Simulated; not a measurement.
# Si2Os2Th, r2SCAN with spin-orbit coupling: a self-consistent calculation at fixed positions

Program: an electronic-structure code (development build), plane waves with its own PAW datasets. The cell is a known structure type with other elements put in, at an estimated volume. It was generated, and needn't be a real material.

## Input

Lengths are in Å, energies in eV and positions fractional. Keys for the starting density, mixing and convergence are left out.

```yaml
crystal:
  lattice:
    - [0.0, 4.184479, 0.0]
    - [4.184479, 0.0, 0.0]
    - [2.092239, 2.092239, -4.964087]
  atoms:
    - { symbol: Si, position: [0.375, 0.375, 0.25] }
    - { symbol: Si, position: [0.625, 0.625, 0.75] }
    - { symbol: Os, position: [0.75, 0.25, 0.5] }
    - { symbol: Os, position: [0.25, 0.75, 0.5] }
    - { symbol: Th, position: [0.0, 0.0, 0.0] }
kpoints:
  mp_grid: { grid: [5, 5, 4], shift: [0.0, 0.0, 0.5] }
magnetization:
  noncollinear: true
  spin_orbit: true
scf:
  occupations: { method: fermi_dirac }
hamiltonian:
  pseudopotentials: { kind: paw_fr }
  xc: r2scan
basis:
  ecutwfc: 500
```

## Result

- Free energy: -37241.1383 eV per cell, -7448.2277 eV per atom (its zero depends on the PAW datasets)
- Energy extrapolated to zero smearing: -37241.0973 eV per cell
- Valence electrons: 52
- k-points at the start of the run: 30
- Spin: spinor wavefunctions, with every site's spin moment under 0.01 μB

Electrons near each atom are the smooth valence density's integral over a sphere (radii in Å: Si 1.40, Os 1.40, Th 1.40). The spheres may overlap, only waves up to 11 Å⁻¹ are summed, and the values aren't ionic charges.

| Atom | Electrons |
|---|---|
| Si 1 | 4.04 |
| Si 2 | 4.04 |
| Os 3 | 15.13 |
| Os 4 | 15.13 |
| Th 5 | 8.51 |

Long-wave Fourier components of the smooth valence density, as its integral over the cell times exp(-iG·r), in electrons:

| h k l | d, Å | Re | Im |
|---|---|---|---|
| 0 0 1 | 4.964 | -18.2 | 0.00 |
| 0 1 0 | 3.856 | 3.16 | 0.00 |
| 1 0 1 | 3.856 | 3.16 | 0.00 |
| 0 1 1 | 3.856 | 3.16 | 0.00 |
| 1 0 0 | 3.856 | 3.16 | 0.00 |
| 1 1 1 | 2.959 | -12.3 | 0.00 |
| 1 -1 0 | 2.959 | -12.3 | 0.00 |
| 0 1 2 | 2.596 | 3.61 | 0.00 |
| 0 1 -1 | 2.596 | 3.61 | 0.00 |
| 1 0 2 | 2.596 | 3.61 | 0.00 |
| 1 0 -1 | 2.596 | 3.61 | 0.00 |
| 1 1 0 | 2.542 | 17.5 | 0.00 |
| 1 -1 1 | 2.542 | 17.5 | 0.00 |
| 1 -1 -1 | 2.542 | 17.5 | 0.00 |

This state isn't known to be the ground state.
